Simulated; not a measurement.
# Os4Ca2Al4, r2SCAN: a self-consistent calculation at fixed positions

Program: an electronic-structure code (development build), plane waves with its own PAW datasets. The cell is a slab in vacuum. It was generated, and needn't be a real material.

## Input

Lengths are in Å, energies in eV and positions fractional. Keys for the starting density, mixing and convergence are left out.

```yaml
crystal:
  lattice:
    - [6.069237, 0.0, 0.0]
    - [0.433996, -6.23941, 0.0]
    - [0.0, 0.0, 20.71080479]
  atoms:
    - { symbol: Os, position: [0.731177, 0.290408, 0.4104138] }
    - { symbol: Os, position: [0.210325, 0.53577, 0.52933154] }
    - { symbol: Os, position: [0.750174, 0.941934, 0.4742302] }
    - { symbol: Os, position: [0.226813, 0.206639, 0.58958621] }
    - { symbol: Ca, position: [0.242149, 0.134716, 0.43769046] }
    - { symbol: Ca, position: [0.726227, 0.375551, 0.55894418] }
    - { symbol: Al, position: [0.985318, 0.609263, 0.44064251] }
    - { symbol: Al, position: [0.472121, 0.875595, 0.55872157] }
    - { symbol: Al, position: [0.512255, 0.624433, 0.44190088] }
    - { symbol: Al, position: [0.969004, 0.866647, 0.55603112] }
kpoints:
  mp_grid: { grid: [3, 3, 1], shift: [0.5, 0.5, 0.0] }
magnetization:
  spin_polarized: false
scf:
  occupations: { method: fermi_dirac }
  lower_state_search: "off"
hamiltonian:
  pseudopotentials: { kind: paw }
  xc: r2scan
efield:
  axis: 3
  dipole_correction: true
basis:
  ecutwfc: 500
```

## Result

- Free energy: -51388.4671 eV per cell, -5138.8467 eV per atom (its zero depends on the PAW datasets)
- Energy extrapolated to zero smearing: -51388.3450 eV per cell
- Valence electrons: 96
- k-points at the start of the run: 5
- Spin: not polarised

Electrons near each atom are the smooth valence density's integral over a sphere (radii in Å: Os 1.40, Ca 1.40, Al 1.40). The spheres may overlap, only waves up to 11 Å⁻¹ are summed, and the values aren't ionic charges.

| Atom | Electrons |
|---|---|
| Os 1 | 14.73 |
| Os 2 | 15.04 |
| Os 3 | 15.10 |
| Os 4 | 14.76 |
| Ca 5 | 8.37 |
| Ca 6 | 8.39 |
| Al 7 | 2.36 |
| Al 8 | 2.15 |
| Al 9 | 2.17 |
| Al 10 | 2.52 |

Long-wave Fourier components of the smooth valence density, as its integral over the cell times exp(-iG·r), in electrons:

| h k l | d, Å | Re | Im |
|---|---|---|---|
| 0 0 1 | 20.711 | -86.9 | 0.11 |
| 0 0 2 | 10.355 | 63.2 | -0.28 |
| 0 0 3 | 6.904 | -33.1 | 0.54 |
| 0 1 0 | 6.239 | -0.97 | -25.4 |
| 1 0 0 | 6.055 | 2.99 | 0.83 |
| 0 1 1 | 5.974 | 0.81 | 17.9 |
| 0 1 -1 | 5.974 | 1.02 | 23.5 |
| 1 0 1 | 5.811 | 10.5 | 1.02 |
| 1 0 -1 | 5.811 | -16.3 | -2.81 |
| 0 1 2 | 5.344 | -0.61 | -2.19 |
| 0 1 -2 | 5.344 | -0.87 | -14.8 |
| 1 0 2 | 5.227 | -19.4 | -2.12 |
| 1 0 -2 | 5.227 | 24.8 | 4.27 |
| 0 0 4 | 5.178 | 5.83 | -0.84 |

This state isn't known to be the ground state.
